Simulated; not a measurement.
# Au2Cu4Te6, a composed functional +U: a self-consistent calculation at fixed positions

Program: an electronic-structure code (development build), plane waves with its own PAW datasets. The cell is a known structure type with other elements put in, then strained and with its atoms displaced. It was generated, and needn't be a real material.

## Input

Lengths are in Å, energies in eV and positions fractional. Keys for the starting density, mixing and convergence are left out.

```yaml
crystal:
  lattice:
    - [-0.020841, 4.032867, -0.001847]
    - [10.011644, -2.068355, -0.029415]
    - [0.752405, -0.000518, -7.10231]
  atoms:
    - { symbol: Au, position: [0.3382, 0.708309, 0.051592] }
    - { symbol: Au, position: [0.655392, 0.29526, 0.947145] }
    - { symbol: Cu, position: [0.315044, 0.576828, 0.417115] }
    - { symbol: Cu, position: [0.708032, 0.428952, 0.574913] }
    - { symbol: Te, position: [0.253359, 0.494457, 0.805162] }
    - { symbol: Te, position: [0.77646, 0.497887, 0.202801] }
    - { symbol: Cu, position: [0.034564, 0.091721, 0.853516] }
    - { symbol: Cu, position: [0.939822, 0.911326, 0.14721] }
    - { symbol: Te, position: [0.405573, 0.841808, 0.358958] }
    - { symbol: Te, position: [0.572149, 0.174262, 0.641908] }
    - { symbol: Te, position: [0.085122, 0.165182, 0.166505] }
    - { symbol: Te, position: [0.898375, 0.821937, 0.839389] }
kpoints:
  mp_grid: { grid: [5, 2, 3], shift: [0.5, 0.5, 0.5] }
magnetization:
  spin_polarized: false
scf:
  occupations: { method: fermi_dirac }
  lower_state_search: "off"
hamiltonian:
  pseudopotentials: { kind: paw }
  xc:
    exchange: { pbe: { weight: 1.0, kappa: 0.895, mu: 0.218 } }
    correlation: pbesol
  hubbard:
    projectors: all-electron-ortho-atomic
    sites: [{ species: Cu, l: d, u_eff: 5.73 }]
basis:
  ecutwfc: 420
```

## Result

- Free energy: -94793.1916 eV per cell, -7899.4326 eV per atom (its zero depends on the PAW datasets)
- Energy extrapolated to zero smearing: -94793.0749 eV per cell
- Valence electrons: 210
- k-points at the start of the run: 15
- Spin: not polarised

Electrons near each atom are the smooth valence density's integral over a sphere (radii in Å: Au 1.40, Cu 1.40, Te 1.40). The spheres may overlap, only waves up to 11 Å⁻¹ are summed, and the values aren't ionic charges.

| Atom | Electrons |
|---|---|
| Au 1 | 17.92 |
| Au 2 | 17.93 |
| Cu 3 | 18.52 |
| Cu 4 | 18.59 |
| Te 5 | 14.05 |
| Te 6 | 14.10 |
| Cu 7 | 18.74 |
| Cu 8 | 18.81 |
| Te 9 | 14.16 |
| Te 10 | 14.21 |
| Te 11 | 14.13 |
| Te 12 | 14.14 |

Eigenvalues of the Hubbard occupation matrices (for one spin):

- Cu 3 3d: 0.98 0.98 0.99 0.99 0.99
- Cu 4 3d: 0.98 0.98 0.99 0.99 0.99
- Cu 7 3d: 0.98 0.98 0.98 0.99 0.99
- Cu 8 3d: 0.97 0.98 0.98 0.99 0.99

Long-wave Fourier components of the smooth valence density, as its integral over the cell times exp(-iG·r), in electrons:

| h k l | d, Å | Re | Im |
|---|---|---|---|
| 0 1 0 | 9.942 | -12.3 | -0.50 |
| 0 0 1 | 7.100 | 28.4 | -1.17 |
| 0 1 1 | 6.099 | 57.6 | -0.96 |
| 0 1 -1 | 5.503 | -3.99 | 1.78 |
| 0 2 0 | 4.971 | 6.87 | 0.94 |
| 0 2 1 | 4.297 | -19.6 | -3.62 |
| 1 -1 0 | 3.960 | 7.25 | 0.45 |
| 1 0 0 | 3.944 | 5.72 | 2.40 |
| 0 2 -1 | 3.879 | -28.6 | 3.34 |
| 0 0 2 | 3.550 | -1.60 | 2.30 |
| 1 -1 -1 | 3.489 | 14.5 | 1.16 |
| 1 0 1 | 3.481 | 22.2 | -0.53 |
| 0 1 2 | 3.464 | -31.9 | -0.42 |
| 1 -2 0 | 3.461 | 62.4 | 2.27 |

This state isn't known to be the ground state.
